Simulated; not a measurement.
# RhO3Sr, r2SCAN +U with spin-orbit coupling: a self-consistent calculation at fixed positions

Program: an electronic-structure code (development build), plane waves with its own PAW datasets. The cell is a known structure type with other elements put in, at an estimated volume. It was generated, and needn't be a real material.

## Input

Lengths are in Å, energies in eV and positions fractional. Keys for the starting density, mixing and convergence are left out.

```yaml
crystal:
  lattice:
    - [4.0047508, 0.0, 0.0]
    - [0.0, 4.0047508, 0.0]
    - [0.0, 0.0, 4.0047508]
  atoms:
    - { symbol: Rh, position: [0.0, 0.0, 0.0] }
    - { symbol: O, position: [0.5, 0.0, 0.0] }
    - { symbol: O, position: [0.0, 0.5, 0.0] }
    - { symbol: O, position: [0.0, 0.0, 0.5] }
    - { symbol: Sr, position: [0.5, 0.5, 0.5] }
kpoints:
  mp_grid: { grid: [5, 5, 5], shift: [0.0, 0.0, 0.0] }
magnetization:
  noncollinear: true
  spin_orbit: true
scf:
  occupations: { method: fermi_dirac, width: 0.0142 }
hamiltonian:
  pseudopotentials: { kind: paw_fr }
  xc: r2scan
  hubbard:
    projectors: all-electron-ortho-atomic
    sites: [{ species: Rh, l: d, u: 4.53, j: 0.8 }]
basis:
  ecutwfc: 500
```

## Result

- Free energy: -11662.9904 eV per cell, -2332.5981 eV per atom (its zero depends on the PAW datasets)
- Energy extrapolated to zero smearing: -11662.9862 eV per cell
- Valence electrons: 45
- k-points at the start of the run: 10
- Spin: spinor wavefunctions, with every site's spin moment under 0.01 μB

Electrons near each atom are the smooth valence density's integral over a sphere (radii in Å: Rh 1.40, O 0.95, Sr 1.40). The spheres may overlap, only waves up to 11 Å⁻¹ are summed, and the values aren't ionic charges.

| Atom | Electrons |
|---|---|
| Rh 1 | 16.67 |
| O 2 | 5.69 |
| O 3 | 5.69 |
| O 4 | 5.69 |
| Sr 5 | 7.98 |

Eigenvalues of the Hubbard occupation matrices (spin and orbital together):

- Rh 1 4d: 0.42 0.42 0.42 0.42 0.82 0.82 0.99 0.99 0.99 0.99

Long-wave Fourier components of the smooth valence density, as the integral over the cell of the density times exp(-iG·r), in electrons:

| h k l | d, Å | Re | Im |
|---|---|---|---|
| 0 0 1 | 4.005 | 11.7 | 0.00 |
| 0 1 0 | 4.005 | 11.7 | 0.00 |
| 1 0 0 | 4.005 | 11.7 | 0.00 |
| 0 1 1 | 2.832 | 9.92 | 0.00 |
| 0 1 -1 | 2.832 | 9.92 | 0.00 |
| 1 0 1 | 2.832 | 9.92 | 0.00 |
| 1 0 -1 | 2.832 | 9.92 | 0.00 |
| 1 1 0 | 2.832 | 9.92 | 0.00 |
| 1 -1 0 | 2.832 | 9.92 | 0.00 |
| 1 1 1 | 2.312 | -5.87 | 0.00 |
| 1 1 -1 | 2.312 | -5.87 | 0.00 |
| 1 -1 1 | 2.312 | -5.87 | 0.00 |
| 1 -1 -1 | 2.312 | -5.87 | 0.00 |
| 0 0 2 | 2.002 | 18.0 | 0.00 |

A later search on this cell and these settings reached a state 28 meV per atom lower, so the state above isn't the ground state.
